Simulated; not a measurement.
# Na2Sb2O6, a composed functional: a self-consistent calculation at fixed positions

Program: an electronic-structure code (development build), plane waves with its own PAW datasets. The cell is strained, with displaced atoms. It was generated, and needn't be a real material.

## Input

Lengths are in Å, energies in eV and positions fractional. Keys for the starting density, mixing and convergence are left out.

```yaml
crystal:
  lattice:
    - [2.697805, 4.644165, 0.009361]
    - [-2.67254, 4.629578, 0.020737]
    - [-0.019819, -3.073835, 5.334301]
  atoms:
    - { symbol: Na, position: [0.641516, 0.611032, 0.903862] }
    - { symbol: Na, position: [0.356824, 0.383266, 0.093342] }
    - { symbol: Sb, position: [0.849437, 0.842423, 0.517967] }
    - { symbol: Sb, position: [0.174332, 0.157162, 0.479917] }
    - { symbol: O, position: [0.799589, 0.052371, 0.28753] }
    - { symbol: O, position: [0.444485, 0.803126, 0.289512] }
    - { symbol: O, position: [0.042823, 0.415355, 0.267615] }
    - { symbol: O, position: [0.193015, 0.945754, 0.700024] }
    - { symbol: O, position: [0.547919, 0.199795, 0.691107] }
    - { symbol: O, position: [0.950136, 0.572449, 0.707532] }
kpoints:
  mp_grid: { grid: [4, 4, 4], shift: [0.5, 0.0, 0.0] }
magnetization:
  spin_polarized: false
scf:
  occupations: { method: fermi_dirac }
  lower_state_search: "off"
hamiltonian:
  pseudopotentials: { kind: paw }
  xc: { exchange: slater, correlation: vwn5 }
basis:
  ecutwfc: 420
```

## Result

- Free energy: -18939.1026 eV per cell, -1893.9103 eV per atom (its zero depends on the PAW datasets)
- Energy extrapolated to zero smearing: -18939.1026 eV per cell
- Valence electrons: 84
- k-points at the start of the run: 32
- Spin: not polarised

Electrons near each atom are the smooth valence density's integral over a sphere (radii in Å: Na 1.40, Sb 1.40, O 0.95). The spheres may overlap, only waves up to 11 Å⁻¹ are summed, and the values aren't ionic charges.

| Atom | Electrons |
|---|---|
| Na 1 | 8.41 |
| Na 2 | 8.43 |
| Sb 3 | 13.87 |
| Sb 4 | 13.90 |
| O 5 | 5.67 |
| O 6 | 5.70 |
| O 7 | 5.67 |
| O 8 | 5.73 |
| O 9 | 5.75 |
| O 10 | 5.68 |

Long-wave Fourier components of the smooth valence density, as the integral over the cell of the density times exp(-iG·r), in electrons:

| h k l | d, Å | Re | Im |
|---|---|---|---|
| 0 0 1 | 5.344 | -19.2 | -0.60 |
| 1 0 0 | 4.473 | 5.69 | -0.84 |
| 0 1 0 | 4.462 | 4.83 | -0.52 |
| 1 1 -1 | 4.447 | 7.11 | -1.51 |
| 1 0 -1 | 4.028 | -13.1 | 0.59 |
| 1 1 0 | 4.025 | -13.2 | 0.21 |
| 0 1 -1 | 4.001 | -16.3 | 0.48 |
| 0 1 1 | 3.043 | -25.2 | -0.61 |
| 1 0 1 | 3.038 | -20.6 | 0.57 |
| 1 1 -2 | 3.022 | -22.3 | 0.76 |
| 2 1 -1 | 2.685 | 16.9 | -2.11 |
| 1 -1 0 | 2.685 | 17.5 | -1.46 |
| 1 2 -1 | 2.673 | 15.7 | -0.98 |
| 0 0 2 | 2.672 | -1.03 | -2.26 |

This state isn't known to be the ground state.
